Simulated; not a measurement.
# PI6, r2SCAN: a self-consistent calculation at fixed positions

Program: an electronic-structure code (development build), plane waves with its own PAW datasets. The system is an isolated atom, molecule or cluster in a periodic box.

## Input

Lengths are in Å, energies in eV and positions fractional. Keys for the starting density, mixing and convergence are left out.

```yaml
crystal:
  lattice:
    - [10.861638, 0.0, 0.0]
    - [0.0, 11.650003, 0.0]
    - [0.0, 0.0, 10.556372]
  atoms:
    - { symbol: P, position: [0.496136547, 0.501959766, 0.499544552] }
    - { symbol: I, position: [0.362036834, 0.442031975, 0.649270368] }
    - { symbol: I, position: [0.65912764, 0.481961642, 0.646940178] }
    - { symbol: I, position: [0.638475128, 0.565339851, 0.350729632] }
    - { symbol: I, position: [0.34087236, 0.521141325, 0.358862363] }
    - { symbol: I, position: [0.476020007, 0.682194732, 0.568402469] }
    - { symbol: I, position: [0.52969188, 0.317805268, 0.43507063] }
kpoints:
  mp_grid: { grid: [1, 1, 1], shift: [0.0, 0.0, 0.0] }
magnetization:
  spin_polarized: false
scf:
  occupations: { method: fermi_dirac }
  lower_state_search: "off"
hamiltonian:
  pseudopotentials: { kind: paw }
  xc: r2scan
basis:
  ecutwfc: 500
```

## Result

- Free energy: -45920.5333 eV per cell, -6560.0762 eV per atom (its zero depends on the PAW datasets)
- Energy extrapolated to zero smearing: -45920.3983 eV per cell
- Valence electrons: 107
- k-points at the start of the run: 1
- Spin: not polarised

Electrons near each atom are the smooth valence density's integral over a sphere (radii in Å: P 1.39, I 1.40). The spheres may overlap, only waves up to 11 Å⁻¹ are summed, and the values aren't ionic charges.

| Atom | Electrons |
|---|---|
| P 1 | 6.21 |
| I 2 | 15.30 |
| I 3 | 15.23 |
| I 4 | 15.25 |
| I 5 | 15.30 |
| I 6 | 15.32 |
| I 7 | 15.27 |

Long-wave Fourier components of the smooth valence density, as its integral over the cell times exp(-iG·r), in electrons:

| h k l | d, Å | Re | Im |
|---|---|---|---|
| 0 1 0 | 11.650 | -80.7 | 1.06 |
| 1 0 0 | 10.862 | -75.0 | 0.53 |
| 0 0 1 | 10.556 | -73.2 | 0.68 |
| 1 1 0 | 7.944 | 51.3 | -0.72 |
| 1 -1 0 | 7.944 | 53.3 | 0.69 |
| 0 1 1 | 7.823 | 53.0 | -1.27 |
| 0 1 -1 | 7.823 | 51.1 | 0.16 |
| 1 0 1 | 7.570 | 54.6 | -0.61 |
| 1 0 -1 | 7.570 | 53.3 | 0.47 |
| 1 1 1 | 6.348 | -31.0 | 0.63 |
| 1 1 -1 | 6.348 | -41.3 | -0.54 |
| 1 -1 1 | 6.348 | -35.9 | -0.30 |
| 1 -1 -1 | 6.348 | -32.6 | -1.05 |
| 0 2 0 | 5.825 | 33.3 | -1.60 |

This state isn't known to be the ground state.
